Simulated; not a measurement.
# Pb4Se4Si2Te2Zr2, r2SCAN: a self-consistent calculation at fixed positions

Program: an electronic-structure code (development build), plane waves with its own PAW datasets. The cell is a stack of two films. It was generated, and needn't be a real material.

## Input

Lengths are in Å, energies in eV and positions fractional. Keys for the starting density, mixing and convergence are left out.

```yaml
crystal:
  lattice:
    - [4.08638, -0.017439, -0.013275]
    - [1.120382, -3.823737, -0.029083]
    - [-0.079697, 0.165021, 24.359979]
  atoms:
    - { symbol: Pb, position: [0.852974, 0.791703, 0.119092] }
    - { symbol: Pb, position: [0.178759, 0.061272, 0.285731] }
    - { symbol: Pb, position: [0.447679, 0.448958, 0.440275] }
    - { symbol: Pb, position: [0.862098, 0.753297, 0.603034] }
    - { symbol: Se, position: [0.145538, 0.105707, 0.042236] }
    - { symbol: Se, position: [0.523258, 0.431725, 0.197933] }
    - { symbol: Se, position: [0.965544, 0.740838, 0.373899] }
    - { symbol: Se, position: [0.158816, 0.11491, 0.534621] }
    - { symbol: Si, position: [0.181346, 0.847259, 0.884921] }
    - { symbol: Si, position: [0.685305, 0.319609, 0.890614] }
    - { symbol: Te, position: [0.696969, 0.738213, 0.75651] }
    - { symbol: Te, position: [0.225621, 0.316974, 0.692276] }
    - { symbol: Zr, position: [0.661707, 0.793967, 0.965433] }
    - { symbol: Zr, position: [0.279888, 0.30863, 0.820862] }
kpoints:
  mp_grid: { grid: [5, 5, 1], shift: [0.5, 0.0, 0.5] }
magnetization:
  spin_polarized: false
scf:
  occupations: { method: fermi_dirac }
  lower_state_search: "off"
hamiltonian:
  pseudopotentials: { kind: paw }
  xc: r2scan
basis:
  ecutwfc: 500
```

## Result

- Free energy: -93257.0010 eV per cell, -6661.2144 eV per atom (its zero depends on the PAW datasets)
- Energy extrapolated to zero smearing: -93256.9081 eV per cell
- Valence electrons: 184
- k-points at the start of the run: 13
- Spin: not polarised

Electrons near each atom are the smooth valence density's integral over a sphere (radii in Å: Pb 1.40, Se 1.40, Si 1.40, Te 1.40, Zr 1.40). The spheres may overlap, only waves up to 11 Å⁻¹ are summed, and the values aren't ionic charges.

| Atom | Electrons |
|---|---|
| Pb 1 | 11.87 |
| Pb 2 | 11.82 |
| Pb 3 | 11.91 |
| Pb 4 | 11.93 |
| Se 5 | 15.04 |
| Se 6 | 14.91 |
| Se 7 | 15.09 |
| Se 8 | 14.98 |
| Si 9 | 3.68 |
| Si 10 | 3.79 |
| Te 11 | 14.23 |
| Te 12 | 14.16 |
| Zr 13 | 9.90 |
| Zr 14 | 10.30 |

Long-wave Fourier components of the smooth valence density, as its integral over the cell times exp(-iG·r), in electrons:

| h k l | d, Å | Re | Im |
|---|---|---|---|
| 0 0 1 | 24.358 | -5.41 | 2.26 |
| 0 0 2 | 12.179 | -5.18 | -7.59 |
| 0 0 3 | 8.119 | 1.67 | -14.8 |
| 0 0 4 | 6.090 | 6.06 | -4.13 |
| 0 0 5 | 4.872 | 12.0 | 9.90 |
| 0 0 6 | 4.060 | -6.24 | -16.8 |
| 1 0 0 | 3.917 | 13.8 | -14.4 |
| 1 0 -1 | 3.868 | -10.6 | 13.7 |
| 1 0 1 | 3.865 | -10.6 | 8.58 |
| 0 1 0 | 3.819 | 3.69 | 3.85 |
| 0 1 -1 | 3.780 | 4.53 | 3.40 |
| 0 1 1 | 3.765 | 10.4 | -1.98 |
| 1 0 -2 | 3.731 | 10.8 | 2.66 |
| 1 0 2 | 3.726 | 17.3 | -10.0 |

This state isn't known to be the ground state.
